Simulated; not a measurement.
# Sc4Br8, a composed functional: a self-consistent calculation at fixed positions

Program: an electronic-structure code (development build), plane waves with its own PAW datasets. The cell is a known structure type with other elements put in, at an estimated volume, with no exact symmetry. It was generated, and needn't be a real material.

## Input

Lengths are in Å, energies in eV and positions fractional. Keys for the starting density, mixing and convergence are left out.

```yaml
crystal:
  lattice:
    - [7.72691839, 0.0478118, -0.14844211]
    - [0.02584969, 4.12046022, -0.01367575]
    - [-0.19983255, -0.03405234, 10.34600108]
  atoms:
    - { symbol: Sc, position: [0.289394, 0.256069, 0.155326] }
    - { symbol: Sc, position: [0.213363, 0.740508, 0.658658] }
    - { symbol: Sc, position: [0.799805, 0.215074, 0.338586] }
    - { symbol: Sc, position: [0.729279, 0.752136, 0.835761] }
    - { symbol: Br, position: [0.91463, 0.240221, 0.630858] }
    - { symbol: Br, position: [0.595656, 0.759144, 0.140875] }
    - { symbol: Br, position: [0.403552, 0.259931, 0.857279] }
    - { symbol: Br, position: [0.097538, 0.753257, 0.364775] }
    - { symbol: Br, position: [0.873943, 0.240361, 0.032385] }
    - { symbol: Br, position: [0.608006, 0.727047, 0.540825] }
    - { symbol: Br, position: [0.384447, 0.288806, 0.457888] }
    - { symbol: Br, position: [0.105522, 0.732086, 0.964598] }
kpoints:
  mp_grid: { grid: [3, 5, 2], shift: [0.5, 0.5, 0.0] }
magnetization:
  spin_polarized: false
scf:
  occupations: { method: fermi_dirac, width: 0.0353 }
  lower_state_search: "off"
hamiltonian:
  pseudopotentials: { kind: paw }
  xc:
    exchange: { pbe: { weight: 1.0, kappa: 1.25, mu: 0.2631 } }
    correlation: lyp
basis:
  ecutwfc: 420
```

## Result

- Free energy: -31116.2169 eV per cell, -2593.0181 eV per atom (its zero depends on the PAW datasets)
- Energy extrapolated to zero smearing: -31116.1667 eV per cell
- Valence electrons: 100
- k-points at the start of the run: 16
- Spin: not polarised

Electrons near each atom are the smooth valence density's integral over a sphere (radii in Å: Sc 1.40, Br 1.40). The spheres may overlap, only waves up to 11 Å⁻¹ are summed, and the values aren't ionic charges.

| Atom | Electrons |
|---|---|
| Sc 1 | 9.22 |
| Sc 2 | 9.23 |
| Sc 3 | 9.23 |
| Sc 4 | 9.23 |
| Br 5 | 6.09 |
| Br 6 | 6.08 |
| Br 7 | 6.07 |
| Br 8 | 6.09 |
| Br 9 | 6.17 |
| Br 10 | 6.17 |
| Br 11 | 6.19 |
| Br 12 | 6.16 |

Long-wave Fourier components of the smooth valence density, as its integral over the cell times exp(-iG·r), in electrons:

| h k l | d, Å | Re | Im |
|---|---|---|---|
| 0 0 1 | 10.340 | -0.38 | 0.21 |
| 1 0 0 | 7.722 | 1.55 | -0.05 |
| 1 0 -1 | 6.304 | 0.12 | 0.43 |
| 1 0 1 | 6.076 | -0.19 | 1.30 |
| 0 0 2 | 5.170 | 0.90 | -0.33 |
| 1 0 -2 | 4.375 | 12.6 | -2.08 |
| 1 0 2 | 4.222 | -11.9 | 1.12 |
| 0 1 0 | 4.120 | -0.50 | 0.24 |
| 2 0 0 | 3.861 | -18.0 | 2.64 |
| 0 1 -1 | 3.836 | 16.5 | 1.20 |
| 0 1 1 | 3.819 | -15.9 | -2.30 |
| 2 0 -1 | 3.664 | -4.97 | 1.20 |
| 1 1 0 | 3.654 | 1.24 | 3.66 |
| 1 -1 0 | 3.617 | 2.08 | 3.03 |

This state isn't known to be the ground state.
